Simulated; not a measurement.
# Pb2Nb6, r2SCAN: a self-consistent calculation at fixed positions

Program: an electronic-structure code (development build), plane waves with its own PAW datasets. The cell is a crystal's, with a point defect. It was generated, and needn't be a real material.

## Input

Lengths are in Å, energies in eV and positions fractional. Keys for the starting density, mixing and convergence are left out.

```yaml
crystal:
  lattice:
    - [5.262072, 0.061264, -0.045506]
    - [0.061264, 5.389993, 0.054444]
    - [-0.045506, 0.054444, 5.406325]
  atoms:
    - { symbol: Pb, position: [0.007822, 0.022078, 0.041187] }
    - { symbol: Nb, position: [0.49557, 0.499302, 0.521182] }
    - { symbol: Nb, position: [0.209836, 0.039129, 0.480524] }
    - { symbol: Nb, position: [0.459586, 0.751962, 0.039956] }
    - { symbol: Nb, position: [0.74652, 0.986573, 0.51192] }
    - { symbol: Nb, position: [0.55986, 0.236201, 0.997207] }
    - { symbol: Pb, position: [0.037851, 0.561319, 0.767076] }
    - { symbol: Nb, position: [0.019993, 0.535017, 0.241497] }
kpoints:
  mp_grid: { grid: [4, 4, 4], shift: [0.0, 0.5, 0.5] }
magnetization:
  spin_polarized: false
scf:
  occupations: { method: gaussian, width: 0.0718 }
  lower_state_search: "off"
hamiltonian:
  pseudopotentials: { kind: paw }
  xc: r2scan
basis:
  ecutwfc: 500
```

## Result

- Free energy: -51219.3475 eV per cell, -6402.4184 eV per atom (its zero depends on the PAW datasets)
- Energy extrapolated to zero smearing: -51219.3390 eV per cell
- Valence electrons: 106
- k-points at the start of the run: 32
- Spin: not polarised

Electrons near each atom are the smooth valence density's integral over a sphere (radii in Å: Pb 1.40, Nb 1.40). The spheres may overlap, only waves up to 11 Å⁻¹ are summed, and the values aren't ionic charges.

| Atom | Electrons |
|---|---|
| Pb 1 | 12.61 |
| Nb 2 | 11.33 |
| Nb 3 | 11.54 |
| Nb 4 | 11.46 |
| Nb 5 | 11.47 |
| Nb 6 | 11.41 |
| Pb 7 | 12.47 |
| Nb 8 | 11.48 |

Long-wave Fourier components of the smooth valence density, as the integral over the cell of the density times exp(-iG·r), in electrons:

| h k l | d, Å | Re | Im |
|---|---|---|---|
| 0 0 1 | 5.405 | 2.01 | -3.74 |
| 0 1 0 | 5.388 | 1.64 | 3.28 |
| 1 0 0 | 5.260 | 4.55 | -3.24 |
| 0 1 1 | 3.856 | 0.20 | -3.71 |
| 1 1 0 | 3.809 | 5.69 | 6.74 |
| 1 0 -1 | 3.803 | 2.21 | 1.61 |
| 0 1 -1 | 3.777 | 0.03 | 4.44 |
| 1 0 1 | 3.737 | -0.28 | -1.06 |
| 1 -1 0 | 3.721 | -1.44 | 0.50 |
| 1 1 1 | 3.116 | -1.97 | -2.10 |
| 1 1 -1 | 3.111 | 9.56 | 0.29 |
| 1 -1 -1 | 3.103 | -10.7 | 1.48 |
| 1 -1 1 | 3.028 | -8.13 | -1.93 |
| 0 0 2 | 2.702 | 22.0 | -6.12 |

This state isn't known to be the ground state.
